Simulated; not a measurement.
# Re2PdAuSn2, a composed functional: a self-consistent calculation at fixed positions

Program: an electronic-structure code (development build), plane waves with its own PAW datasets. The cell is a crystal's, with a point defect. It was generated, and needn't be a real material.

## Input

Lengths are in Å, energies in eV and positions fractional. Keys for the starting density, mixing and convergence are left out.

```yaml
crystal:
  lattice:
    - [2.251503, 4.147243, -0.06577]
    - [-2.254717, 4.149098, 0.068862]
    - [-0.174012, 0.002307, 6.29395]
  atoms:
    - { symbol: Re, position: [0.056641, 0.990945, 0.985512] }
    - { symbol: Re, position: [0.955785, 0.996096, 0.503224] }
    - { symbol: Pd, position: [0.338369, 0.312387, 0.234339] }
    - { symbol: Au, position: [0.675134, 0.720239, 0.772562] }
    - { symbol: Sn, position: [0.685581, 0.651712, 0.245383] }
    - { symbol: Sn, position: [0.327202, 0.408019, 0.733834] }
kpoints:
  mp_grid: { grid: [5, 5, 3], shift: [0.5, 0.5, 0.5] }
magnetization:
  spin_polarized: false
scf:
  occupations: { method: fermi_dirac }
  lower_state_search: "off"
hamiltonian:
  pseudopotentials: { kind: paw }
  xc: { exchange: rpbe, correlation: lda }
basis:
  ecutwfc: 420
```

## Result

- Free energy: -54399.6566 eV per cell, -9066.6094 eV per atom (its zero depends on the PAW datasets)
- Energy extrapolated to zero smearing: -54399.5371 eV per cell
- Valence electrons: 95
- k-points at the start of the run: 38
- Spin: not polarised

Electrons near each atom are the smooth valence density's integral over a sphere (radii in Å: Re 1.40, Pd 1.40, Au 1.40, Sn 1.40). The spheres may overlap, only waves up to 11 Å⁻¹ are summed, and the values aren't ionic charges.

| Atom | Electrons |
|---|---|
| Re 1 | 13.34 |
| Re 2 | 13.38 |
| Pd 3 | 17.37 |
| Au 4 | 18.03 |
| Sn 5 | 12.33 |
| Sn 6 | 12.41 |

Long-wave Fourier components of the smooth valence density, as its integral over the cell times exp(-iG·r), in electrons:

| h k l | d, Å | Re | Im |
|---|---|---|---|
| 0 0 1 | 6.286 | 3.04 | 1.95 |
| 1 1 0 | 4.148 | -5.52 | 4.16 |
| 0 1 0 | 3.957 | -1.13 | 4.70 |
| 1 0 0 | 3.955 | -2.47 | 0.41 |
| 1 1 1 | 3.463 | -0.52 | -4.73 |
| 1 1 -1 | 3.461 | -4.06 | -9.11 |
| 0 1 1 | 3.429 | -12.5 | 2.92 |
| 1 0 -1 | 3.426 | 4.38 | -5.54 |
| 0 1 -1 | 3.275 | 11.7 | 0.39 |
| 1 0 1 | 3.274 | -7.11 | -2.86 |
| 0 0 2 | 3.143 | -23.2 | 0.02 |
| 0 1 2 | 2.525 | 23.3 | 0.99 |
| 1 0 -2 | 2.523 | 32.3 | -2.40 |
| 1 1 2 | 2.506 | 34.5 | -2.74 |

This state isn't known to be the ground state.
